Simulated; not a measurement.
# SmO3V, a composed functional: a self-consistent calculation at fixed positions

Program: an electronic-structure code (development build), plane waves with its own PAW datasets. The cell is a known structure type with other elements put in, at an estimated volume. It was generated, and needn't be a real material.

## Input

Lengths are in Å, energies in eV and positions fractional. Keys for the starting density, mixing and convergence are left out.

```yaml
crystal:
  lattice:
    - [3.912335, 0.0, 0.0]
    - [0.0, 3.912335, 0.0]
    - [0.0, 0.0, 3.912335]
  atoms:
    - { symbol: Sm, position: [0.0, 0.0, 0.0] }
    - { symbol: O, position: [0.5, 0.5, 0.0] }
    - { symbol: O, position: [0.0, 0.5, 0.5] }
    - { symbol: O, position: [0.5, 0.0, 0.5] }
    - { symbol: V, position: [0.5, 0.5, 0.5] }
kpoints:
  mp_grid: { grid: [3, 3, 3], shift: [0, 0, 0] }
magnetization:
  spin_polarized: false
scf:
  occupations: { method: fermi_dirac }
hamiltonian:
  pseudopotentials: { kind: paw }
  xc:
    exchange: pbe
    correlation: pbe
    exx: { coeff: 0.2, omega: 0.289 }
basis:
  ecutwfc: 420
```

## Result

The hybrid ran on the mesh above. Its free energy and density were then corrected to a 5×5×5 mesh, by adding the change that a PBE run showed between the two meshes.

- Free energy: -12859.9328 eV per cell, -2571.9866 eV per atom (its zero depends on the PAW datasets)
- Valence electrons: 47
- Spin: not polarised

Electrons near each atom are the smooth valence density's integral over a sphere (radii in Å: Sm 1.40, O 0.95, V 1.40). The spheres may overlap, only waves up to 11 Å⁻¹ are summed, and the values aren't ionic charges.

| Atom | Electrons |
|---|---|
| Sm 1 | 13.62 |
| O 2 | 5.73 |
| O 3 | 5.73 |
| O 4 | 5.73 |
| V 5 | 13.18 |

Long-wave Fourier components of the smooth valence density, as the integral over the cell of the density times exp(-iG·r), in electrons:

| h k l | d, Å | Re | Im |
|---|---|---|---|
| 0 0 1 | 3.912 | -3.96 | 0.00 |
| 0 1 0 | 3.912 | -3.96 | 0.00 |
| 1 0 0 | 3.912 | -3.96 | 0.00 |
| 0 1 1 | 2.766 | 11.5 | 0.00 |
| 0 1 -1 | 2.766 | 11.5 | 0.00 |
| 1 0 1 | 2.766 | 11.5 | 0.00 |
| 1 0 -1 | 2.766 | 11.5 | 0.00 |
| 1 1 0 | 2.766 | 11.5 | 0.00 |
| 1 -1 0 | 2.766 | 11.5 | 0.00 |
| 1 1 1 | 2.259 | 10.5 | 0.00 |
| 1 1 -1 | 2.259 | 10.5 | 0.00 |
| 1 -1 1 | 2.259 | 10.5 | 0.00 |
| 1 -1 -1 | 2.259 | 10.5 | 0.00 |
| 0 0 2 | 1.956 | 19.2 | 0.00 |

A later search on this cell and these settings reached a lower state, so the state above isn't the ground state. Spin polarisation was switched off, and a magnetic state may lie much lower.
